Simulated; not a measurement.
# Pd2Br4, revPBE: a self-consistent calculation at fixed positions

Program: an electronic-structure code (development build), plane waves with its own PAW datasets. The cell is a known structure type with other elements put in, then strained and with its atoms displaced. It was generated, and needn't be a real material.

## Input

Lengths are in Å, energies in eV and positions fractional. Keys for the starting density, mixing and convergence are left out.

```yaml
crystal:
  lattice:
    - [3.892396, -0.020145, 0.021842]
    - [-0.01766, 3.528688, 0.026716]
    - [0.06306, 0.087987, 11.460042]
  atoms:
    - { symbol: Pd, position: [0.963518, 0.430241, 0.99476] }
    - { symbol: Pd, position: [0.498727, 0.959483, 0.495134] }
    - { symbol: Br, position: [0.139696, 0.029366, 0.119595] }
    - { symbol: Br, position: [0.331078, 0.515859, 0.666168] }
    - { symbol: Br, position: [0.657342, 0.531763, 0.36861] }
    - { symbol: Br, position: [0.86463, 0.03626, 0.835791] }
kpoints:
  mp_grid: { grid: [5, 5, 2], shift: [0.5, 0.5, 0.0] }
magnetization:
  spin_polarized: false
scf:
  occupations: { method: fermi_dirac, width: 0.0107 }
  lower_state_search: "off"
hamiltonian:
  pseudopotentials: { kind: paw }
  xc: revpbe
basis:
  ecutwfc: 420
```

## Result

- Free energy: -25106.8938 eV per cell, -4184.4823 eV per atom (its zero depends on the PAW datasets)
- Energy extrapolated to zero smearing: -25106.8938 eV per cell
- Valence electrons: 64
- k-points at the start of the run: 26
- Spin: not polarised

Electrons near each atom are the smooth valence density's integral over a sphere (radii in Å: Pd 1.40, Br 1.40). The spheres may overlap, only waves up to 11 Å⁻¹ are summed, and the values aren't ionic charges.

| Atom | Electrons |
|---|---|
| Pd 1 | 17.51 |
| Pd 2 | 17.31 |
| Br 3 | 6.38 |
| Br 4 | 6.01 |
| Br 5 | 6.28 |
| Br 6 | 6.12 |

Long-wave Fourier components of the smooth valence density, as its integral over the cell times exp(-iG·r), in electrons:

| h k l | d, Å | Re | Im |
|---|---|---|---|
| 0 0 1 | 11.459 | 0.41 | 2.07 |
| 0 0 2 | 5.729 | 26.1 | 2.05 |
| 1 0 0 | 3.892 | 0.69 | 2.73 |
| 0 0 3 | 3.820 | 0.64 | -5.26 |
| 1 0 1 | 3.698 | 32.2 | 3.20 |
| 1 0 -1 | 3.673 | 30.8 | 0.71 |
| 0 1 0 | 3.528 | 0.76 | -2.66 |
| 0 1 1 | 3.387 | -14.7 | -10.8 |
| 0 1 -1 | 3.358 | -16.1 | -9.41 |
| 1 0 2 | 3.236 | -9.92 | 1.97 |
| 1 0 -2 | 3.203 | 9.30 | 3.08 |
| 0 1 2 | 3.025 | 1.13 | -2.58 |
| 0 1 -2 | 2.984 | 1.39 | -1.29 |
| 0 0 4 | 2.865 | 14.3 | 2.17 |

This state isn't known to be the ground state.
